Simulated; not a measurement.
# Pb2SeOs2, a composed functional: a self-consistent calculation at fixed positions

Program: an electronic-structure code (development build), plane waves with its own PAW datasets. The cell is a known structure type with other elements put in, at an estimated volume. It was generated, and needn't be a real material.

## Input

Lengths are in Å, energies in eV and positions fractional. Keys for the starting density, mixing and convergence are left out.

```yaml
crystal:
  lattice:
    - [0.0, 4.398685, 0.0]
    - [4.398685, 0.0, 0.0]
    - [2.199343, 2.199343, -5.518082]
  atoms:
    - { symbol: Pb, position: [0.378, 0.378, 0.244] }
    - { symbol: Pb, position: [0.622, 0.622, 0.756] }
    - { symbol: Se, position: [0.0, 0.0, 0.0] }
    - { symbol: Os, position: [0.75, 0.25, 0.5] }
    - { symbol: Os, position: [0.25, 0.75, 0.5] }
kpoints:
  mp_grid: { grid: [3, 3, 2], shift: [0, 0, 0] }
magnetization:
  spin_polarized: false
scf:
  occupations: { method: fermi_dirac, width: 0.0112 }
hamiltonian:
  pseudopotentials: { kind: paw }
  xc:
    exchange: pbe
    correlation: pbe
    exx: { coeff: 0.28, omega: 0.279 }
basis:
  ecutwfc: 420
```

## Result

The hybrid ran on the mesh above. Its free energy and density were then corrected to a 5×5×3 mesh, by adding the change that a PBE run showed between the two meshes.

- Free energy: -52056.0658 eV per cell, -10411.2132 eV per atom (its zero depends on the PAW datasets)
- Valence electrons: 76
- k-points at the start of the run: 8
- Spin: not polarised

Electrons near each atom are the smooth valence density's integral over a sphere (radii in Å: Pb 1.40, Se 1.40, Os 1.40). The spheres may overlap, only waves up to 11 Å⁻¹ are summed, and the values aren't ionic charges.

| Atom | Electrons |
|---|---|
| Pb 1 | 12.44 |
| Pb 2 | 12.44 |
| Se 3 | 14.65 |
| Os 4 | 14.84 |
| Os 5 | 14.84 |

Long-wave Fourier components of the smooth valence density, as its integral over the cell times exp(-iG·r), in electrons:

| h k l | d, Å | Re | Im |
|---|---|---|---|
| 0 0 1 | 5.518 | -11.8 | 0.00 |
| 0 1 0 | 4.086 | -1.22 | 0.00 |
| 0 1 1 | 4.086 | -1.22 | 0.00 |
| 1 0 0 | 4.086 | -1.22 | 0.00 |
| 1 0 1 | 4.086 | -1.22 | 0.00 |
| 1 -1 0 | 3.110 | 7.69 | 0.00 |
| 1 1 1 | 3.110 | 7.67 | 0.00 |
| 0 1 2 | 2.822 | 19.8 | 0.00 |
| 0 1 -1 | 2.822 | 19.7 | 0.00 |
| 1 0 2 | 2.822 | 19.8 | 0.00 |
| 1 0 -1 | 2.822 | 19.7 | 0.00 |
| 0 0 2 | 2.759 | 13.3 | 0.00 |
| 1 -1 1 | 2.709 | 26.7 | 0.00 |
| 1 -1 -1 | 2.709 | 26.7 | 0.00 |

This state isn't known to be the ground state.
